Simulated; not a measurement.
# Cr4Li4S8, r2SCAN: a self-consistent calculation at fixed positions

Program: an electronic-structure code (development build), plane waves with its own PAW datasets. The cell is a known structure type with other elements put in, then strained and with its atoms displaced. It was generated, and needn't be a real material. It carries a charge of -1 e.

## Input

Lengths are in Å, energies in eV and positions fractional. Keys for the starting density, mixing and convergence are left out.

```yaml
crystal:
  lattice:
    - [3.880106, 5.520773, 0.00227]
    - [-3.096656, 5.384141, -0.248134]
    - [0.330829, 0.083338, 6.109566]
  atoms:
    - { symbol: Cr, position: [0.487167, 0.237933, 0.528889] }
    - { symbol: Cr, position: [0.456127, 0.82293, 0.488541] }
    - { symbol: Li, position: [0.027195, 0.76178, 0.02605] }
    - { symbol: Li, position: [0.94995, 0.270085, 0.001841] }
    - { symbol: Cr, position: [0.911772, 0.840638, 0.494546] }
    - { symbol: Cr, position: [0.094479, 0.152237, 0.479692] }
    - { symbol: S, position: [0.101297, 0.386124, 0.798804] }
    - { symbol: S, position: [0.883951, 0.599554, 0.261563] }
    - { symbol: S, position: [0.633455, 0.916938, 0.808241] }
    - { symbol: S, position: [0.333517, 0.112259, 0.233522] }
    - { symbol: S, position: [0.132396, 0.8846, 0.760755] }
    - { symbol: S, position: [0.848338, 0.127474, 0.195749] }
    - { symbol: S, position: [0.718519, 0.318713, 0.763583] }
    - { symbol: S, position: [0.272845, 0.614275, 0.282077] }
    - { symbol: Li, position: [0.565366, 0.211288, 0.96571] }
    - { symbol: Li, position: [0.501192, 0.776714, 0.005974] }
kpoints:
  mp_grid: { grid: [3, 3, 3], shift: [0.5, 0.0, 0.5] }
magnetization:
  spin_polarized: false
scf:
  occupations: { method: fermi_dirac }
  lower_state_search: "off"
hamiltonian:
  pseudopotentials: { kind: paw }
  xc: r2scan
total_charge: -1
basis:
  ecutwfc: 500
```

## Result

- Free energy: -21590.8223 eV per cell, -1349.4264 eV per atom (its zero depends on the PAW datasets)
- Energy extrapolated to zero smearing: -21590.6346 eV per cell
- Valence electrons: 117
- k-points at the start of the run: 14
- Spin: not polarised

Electrons near each atom are the smooth valence density's integral over a sphere (radii in Å: Cr 1.40, Li 1.40, S 1.32). The spheres may overlap, only waves up to 11 Å⁻¹ are summed, and the values aren't ionic charges.

| Atom | Electrons |
|---|---|
| Cr 1 | 13.24 |
| Cr 2 | 13.35 |
| Li 3 | 3.83 |
| Li 4 | 4.78 |
| Cr 5 | 13.68 |
| Cr 6 | 13.77 |
| S 7 | 5.43 |
| S 8 | 5.57 |
| S 9 | 5.62 |
| S 10 | 5.71 |
| S 11 | 5.53 |
| S 12 | 5.57 |
| S 13 | 5.57 |
| S 14 | 5.41 |
| Li 15 | 4.35 |
| Li 16 | 3.46 |

Long-wave Fourier components of the smooth valence density, as the integral over the cell of the density times exp(-iG·r), in electrons:

| h k l | d, Å | Re | Im |
|---|---|---|---|
| 1 0 0 | 6.101 | 3.01 | -3.28 |
| 0 0 1 | 6.094 | -34.6 | -0.70 |
| 0 1 0 | 5.617 | 22.5 | -3.45 |
| 1 1 0 | 5.445 | -3.43 | 1.25 |
| 1 0 1 | 4.477 | -0.27 | 3.82 |
| 0 1 -1 | 4.306 | -19.3 | -2.55 |
| 1 0 -1 | 4.163 | 7.57 | 11.0 |
| 1 1 -1 | 4.087 | 5.15 | -1.39 |
| 1 1 1 | 4.034 | 0.78 | 0.92 |
| 0 1 1 | 3.974 | -10.7 | -0.57 |
| 1 -1 0 | 3.463 | 2.65 | -2.55 |
| 2 1 0 | 3.343 | -5.94 | 1.14 |
| 1 -1 1 | 3.135 | -12.6 | 2.93 |
| 1 2 0 | 3.101 | 0.13 | -5.21 |

This state isn't known to be the ground state. Spin polarisation was switched off, and a magnetic state may lie much lower.
